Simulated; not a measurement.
# Li3LaBi2, LDA: a self-consistent calculation at fixed positions

Program: an electronic-structure code (development build), plane waves with its own PAW datasets. The cell is a known structure type with other elements put in, at an estimated volume. It was generated, and needn't be a real material.

## Input

Lengths are in Å, energies in eV and positions fractional. Keys for the starting density, mixing and convergence are left out.

```yaml
crystal:
  lattice:
    - [2.36746, 4.100558, 0.0]
    - [-2.36746, 4.100558, 0.0]
    - [0.0, 0.0, 7.566966]
  atoms:
    - { symbol: Li, position: [0.3333, 0.3334, 0.647] }
    - { symbol: Li, position: [0.6667, 0.6666, 0.353] }
    - { symbol: Li, position: [0.0, 0.0, 0.5] }
    - { symbol: La, position: [0.0, 0.0, 0.0] }
    - { symbol: Bi, position: [0.3333, 0.3334, 0.25328] }
    - { symbol: Bi, position: [0.6667, 0.6666, 0.74672] }
kpoints:
  mp_grid: { grid: [5, 5, 3], shift: [0.0, 0.0, 0.0] }
magnetization:
  spin_polarized: false
scf:
  occupations: { method: fermi_dirac }
  lower_state_search: "off"
hamiltonian:
  pseudopotentials: { kind: paw }
  xc: lda
basis:
  ecutwfc: 420
```

## Result

- Free energy: -30857.5231 eV per cell, -5142.9205 eV per atom (its zero depends on the PAW datasets)
- Energy extrapolated to zero smearing: -30857.5157 eV per cell
- Valence electrons: 50
- k-points at the start of the run: 24
- Spin: not polarised

Electrons near each atom are the smooth valence density's integral over a sphere (radii in Å: Li 1.40, La 1.40, Bi 1.40). The spheres may overlap, only waves up to 11 Å⁻¹ are summed, and the values aren't ionic charges.

| Atom | Electrons |
|---|---|
| Li 1 | 2.70 |
| Li 2 | 2.70 |
| Li 3 | 2.47 |
| La 4 | 8.16 |
| Bi 5 | 13.04 |
| Bi 6 | 13.04 |

Long-wave Fourier components of the smooth valence density, as its integral over the cell times exp(-iG·r), in electrons:

| h k l | d, Å | Re | Im |
|---|---|---|---|
| 0 0 1 | 7.567 | 2.64 | 0.00 |
| 0 1 0 | 4.101 | -4.49 | 0.00 |
| 1 0 0 | 4.101 | -4.48 | 0.00 |
| 1 1 0 | 4.101 | -4.48 | 0.00 |
| 0 0 2 | 3.784 | -13.3 | 0.00 |
| 0 1 1 | 3.605 | -8.99 | 0.00 |
| 0 1 -1 | 3.605 | 18.3 | 0.00 |
| 1 0 1 | 3.605 | -8.99 | 0.00 |
| 1 0 -1 | 3.605 | 18.3 | 0.00 |
| 1 1 1 | 3.605 | 18.3 | 0.00 |
| 1 1 -1 | 3.605 | -8.99 | 0.00 |
| 0 1 2 | 2.781 | 10.5 | 0.00 |
| 0 1 -2 | 2.781 | 15.4 | 0.00 |
| 1 0 2 | 2.781 | 10.4 | 0.00 |

This state isn't known to be the ground state.
